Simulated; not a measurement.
# O6Ba2RhCo, a composed functional: a self-consistent calculation at fixed positions

Program: an electronic-structure code (development build), plane waves with its own PAW datasets. The cell is a known structure type with other elements put in, then strained and with its atoms displaced. It was generated, and needn't be a real material.

## Input

Lengths are in Å, energies in eV and positions fractional. Keys for the starting density, mixing and convergence are left out.

```yaml
crystal:
  lattice:
    - [-0.001557, 4.027165, 4.02379]
    - [4.025529, -0.007242, 4.029475]
    - [4.022224, 4.029545, -0.003936]
  atoms:
    - { symbol: O, position: [0.718043, 0.270933, 0.263331] }
    - { symbol: O, position: [0.254501, 0.756767, 0.268056] }
    - { symbol: O, position: [0.266562, 0.728101, 0.738119] }
    - { symbol: O, position: [0.733302, 0.267044, 0.749654] }
    - { symbol: O, position: [0.27274, 0.258316, 0.743821] }
    - { symbol: O, position: [0.745955, 0.75374, 0.263154] }
    - { symbol: Ba, position: [0.243098, 0.248651, 0.25713] }
    - { symbol: Ba, position: [0.774007, 0.727531, 0.752301] }
    - { symbol: Rh, position: [0.488328, 0.528693, 0.504016] }
    - { symbol: Co, position: [0.98054, 0.003204, 0.999445] }
kpoints:
  mp_grid: { grid: [4, 4, 4], shift: [0.0, 0.0, 0.0] }
magnetization:
  spin_polarized: false
scf:
  occupations: { method: fermi_dirac }
  lower_state_search: "off"
hamiltonian:
  pseudopotentials: { kind: paw }
  xc:
    exchange: { pbe: { weight: 1.0, kappa: 0.621, mu: 0.1664 } }
    correlation: pbesol
basis:
  ecutwfc: 420
```

## Result

- Free energy: -26669.3224 eV per cell, -2666.9322 eV per atom (its zero depends on the PAW datasets)
- Energy extrapolated to zero smearing: -26669.1053 eV per cell
- Valence electrons: 90
- k-points at the start of the run: 36
- Spin: not polarised

Electrons near each atom are the smooth valence density's integral over a sphere (radii in Å: O 0.95, Ba 1.40, Rh 1.40, Co 1.39). The spheres may overlap, only waves up to 11 Å⁻¹ are summed, and the values aren't ionic charges.

| Atom | Electrons |
|---|---|
| O 1 | 5.59 |
| O 2 | 5.64 |
| O 3 | 5.75 |
| O 4 | 5.63 |
| O 5 | 5.59 |
| O 6 | 5.64 |
| Ba 7 | 7.39 |
| Ba 8 | 7.40 |
| Rh 9 | 17.44 |
| Co 10 | 16.53 |

Long-wave Fourier components of the smooth valence density, as its integral over the cell times exp(-iG·r), in electrons:

| h k l | d, Å | Re | Im |
|---|---|---|---|
| 0 1 0 | 4.658 | -1.42 | 1.99 |
| 0 0 1 | 4.653 | -1.19 | 0.42 |
| 1 0 0 | 4.649 | -1.03 | 0.72 |
| 1 1 1 | 4.647 | -1.09 | 3.34 |
| 1 0 1 | 4.032 | 26.2 | 3.05 |
| 1 1 0 | 4.029 | 26.2 | 1.01 |
| 0 1 1 | 4.025 | 26.2 | -5.22 |
| 0 1 -1 | 2.853 | 19.5 | -0.83 |
| 1 -1 0 | 2.850 | 19.5 | 1.93 |
| 1 2 1 | 2.848 | 19.2 | -2.15 |
| 1 1 2 | 2.847 | 19.6 | -0.79 |
| 1 0 -1 | 2.847 | 19.7 | 2.95 |
| 2 1 1 | 2.846 | 19.4 | 4.59 |
| 1 -1 1 | 2.433 | 2.91 | -0.46 |

This state isn't known to be the ground state.
